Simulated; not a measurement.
# Ni3Tl3Ce3, PBE: a self-consistent calculation at fixed positions

Program: an electronic-structure code (development build), plane waves with its own PAW datasets. The cell is a known structure type with other elements put in, then strained and with its atoms displaced. It was generated, and needn't be a real material.

## Input

Lengths are in Å, energies in eV and positions fractional. Keys for the starting density, mixing and convergence are left out.

```yaml
crystal:
  lattice:
    - [7.786358, -0.097147, -0.027637]
    - [-3.977311, 6.886746, 0.056058]
    - [-0.01397, 0.024655, 3.781732]
  atoms:
    - { symbol: Ni, position: [0.997811, 0.999089, 0.53181] }
    - { symbol: Tl, position: [0.246858, 0.001946, 0.017687] }
    - { symbol: Tl, position: [0.754331, 0.757042, 0.998536] }
    - { symbol: Tl, position: [0.005853, 0.255523, 0.004811] }
    - { symbol: Ni, position: [0.329949, 0.659937, 0.019678] }
    - { symbol: Ni, position: [0.651773, 0.319199, 0.994781] }
    - { symbol: Ce, position: [0.590117, 0.99298, 0.522168] }
    - { symbol: Ce, position: [0.408871, 0.408359, 0.492663] }
    - { symbol: Ce, position: [0.001233, 0.586459, 0.51361] }
kpoints:
  mp_grid: { grid: [3, 3, 5], shift: [0.5, 0.0, 0.0] }
magnetization:
  spin_polarized: false
scf:
  occupations: { method: fermi_dirac }
  lower_state_search: "off"
hamiltonian:
  pseudopotentials: { kind: paw }
  xc: pbe
basis:
  ecutwfc: 420
```

## Result

- Free energy: -71580.9909 eV per cell, -7953.4434 eV per atom (its zero depends on the PAW datasets)
- Energy extrapolated to zero smearing: -71580.6987 eV per cell
- Valence electrons: 129
- k-points at the start of the run: 23
- Spin: not polarised

Electrons near each atom are the smooth valence density's integral over a sphere (radii in Å: Ni 1.38, Tl 1.40, Ce 1.40). The spheres may overlap, only waves up to 11 Å⁻¹ are summed, and the values aren't ionic charges.

| Atom | Electrons |
|---|---|
| Ni 1 | 17.61 |
| Tl 2 | 11.44 |
| Tl 3 | 11.46 |
| Tl 4 | 11.44 |
| Ni 5 | 17.47 |
| Ni 6 | 17.43 |
| Ce 7 | 9.34 |
| Ce 8 | 9.34 |
| Ce 9 | 9.32 |

Long-wave Fourier components of the smooth valence density, as its integral over the cell times exp(-iG·r), in electrons:

| h k l | d, Å | Re | Im |
|---|---|---|---|
| 1 -1 0 | 6.838 | 5.49 | 1.05 |
| 0 1 0 | 6.836 | 5.39 | -0.95 |
| 1 0 0 | 6.694 | 4.16 | -1.35 |
| 1 -2 0 | 3.976 | 30.0 | -6.64 |
| 2 -1 0 | 3.892 | 28.4 | 6.06 |
| 1 1 0 | 3.891 | 27.3 | -0.23 |
| 0 0 1 | 3.781 | 21.9 | 1.63 |
| 2 -2 0 | 3.419 | 1.60 | -0.11 |
| 0 2 0 | 3.418 | 1.52 | -0.17 |
| 2 0 0 | 3.347 | 4.05 | -1.55 |
| 1 -1 -1 | 3.327 | -17.6 | -2.48 |
| 0 1 1 | 3.327 | -15.0 | 2.09 |
| 1 0 1 | 3.293 | -20.9 | 2.11 |
| 1 0 -1 | 3.292 | -14.1 | -4.32 |

This state isn't known to be the ground state.
